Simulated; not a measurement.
# Ba4Bi4Zn2, a composed functional: a self-consistent calculation at fixed positions

Program: an electronic-structure code (development build), plane waves with its own PAW datasets. The cell is strained, with displaced atoms. It was generated, and needn't be a real material.

## Input

Lengths are in Å, energies in eV and positions fractional. Keys for the starting density, mixing and convergence are left out.

```yaml
crystal:
  lattice:
    - [0.029092, -0.093444, 7.076388]
    - [6.986693, -3.942424, 3.615568]
    - [6.742627, 3.519414, -3.556781]
  atoms:
    - { symbol: Ba, position: [0.229997, 0.104837, 0.658617] }
    - { symbol: Ba, position: [0.724756, 0.936879, 0.33677] }
    - { symbol: Ba, position: [0.202393, 0.66887, 0.069281] }
    - { symbol: Ba, position: [0.786371, 0.32338, 0.956752] }
    - { symbol: Bi, position: [0.301005, 0.821764, 0.400127] }
    - { symbol: Bi, position: [0.69733, 0.178877, 0.568633] }
    - { symbol: Bi, position: [0.206217, 0.395206, 0.80405] }
    - { symbol: Bi, position: [0.809799, 0.613121, 0.160148] }
    - { symbol: Zn, position: [0.242009, 0.478571, 0.508113] }
    - { symbol: Zn, position: [0.785478, 0.471922, 0.542492] }
kpoints:
  mp_grid: { grid: [4, 3, 3], shift: [0.0, 0.0, 0.0] }
magnetization:
  spin_polarized: false
scf:
  occupations: { method: fermi_dirac }
  lower_state_search: "off"
hamiltonian:
  pseudopotentials: { kind: paw }
  xc: { exchange: { rpw86: 0.1, slater: 0.9 }, correlation: pbe }
basis:
  ecutwfc: 420
```

## Result

- Free energy: -77585.6441 eV per cell, -7758.5644 eV per atom (its zero depends on the PAW datasets)
- Energy extrapolated to zero smearing: -77585.6238 eV per cell
- Valence electrons: 124
- k-points at the start of the run: 19
- Spin: not polarised

Electrons near each atom are the smooth valence density's integral over a sphere (radii in Å: Ba 1.40, Bi 1.40, Zn 1.40). The spheres may overlap, only waves up to 11 Å⁻¹ are summed, and the values aren't ionic charges.

| Atom | Electrons |
|---|---|
| Ba 1 | 7.43 |
| Ba 2 | 7.36 |
| Ba 3 | 7.35 |
| Ba 4 | 7.34 |
| Bi 5 | 12.92 |
| Bi 6 | 12.95 |
| Bi 7 | 13.13 |
| Bi 8 | 12.99 |
| Zn 9 | 11.36 |
| Zn 10 | 11.33 |

Long-wave Fourier components of the smooth valence density, as its integral over the cell times exp(-iG·r), in electrons:

| h k l | d, Å | Re | Im |
|---|---|---|---|
| 0 1 1 | 6.855 | 27.7 | 0.91 |
| 0 1 0 | 6.650 | -24.6 | -4.75 |
| 0 0 1 | 6.327 | -26.3 | 1.23 |
| 1 1 0 | 6.306 | -2.65 | 2.08 |
| 1 0 -1 | 6.268 | -3.22 | 0.58 |
| 1 1 -1 | 5.166 | -3.68 | 1.05 |
| 1 0 0 | 5.035 | 5.95 | -0.60 |
| 1 2 0 | 4.223 | 23.0 | -1.46 |
| 1 -1 -1 | 4.129 | 20.0 | -8.43 |
| 1 0 -2 | 4.035 | -22.2 | 11.6 |
| 0 2 1 | 3.990 | -19.5 | -3.07 |
| 1 1 1 | 3.990 | -13.1 | -2.91 |
| 1 2 1 | 3.852 | -8.99 | -2.38 |
| 1 -1 -2 | 3.826 | -3.67 | -0.38 |

This state isn't known to be the ground state.
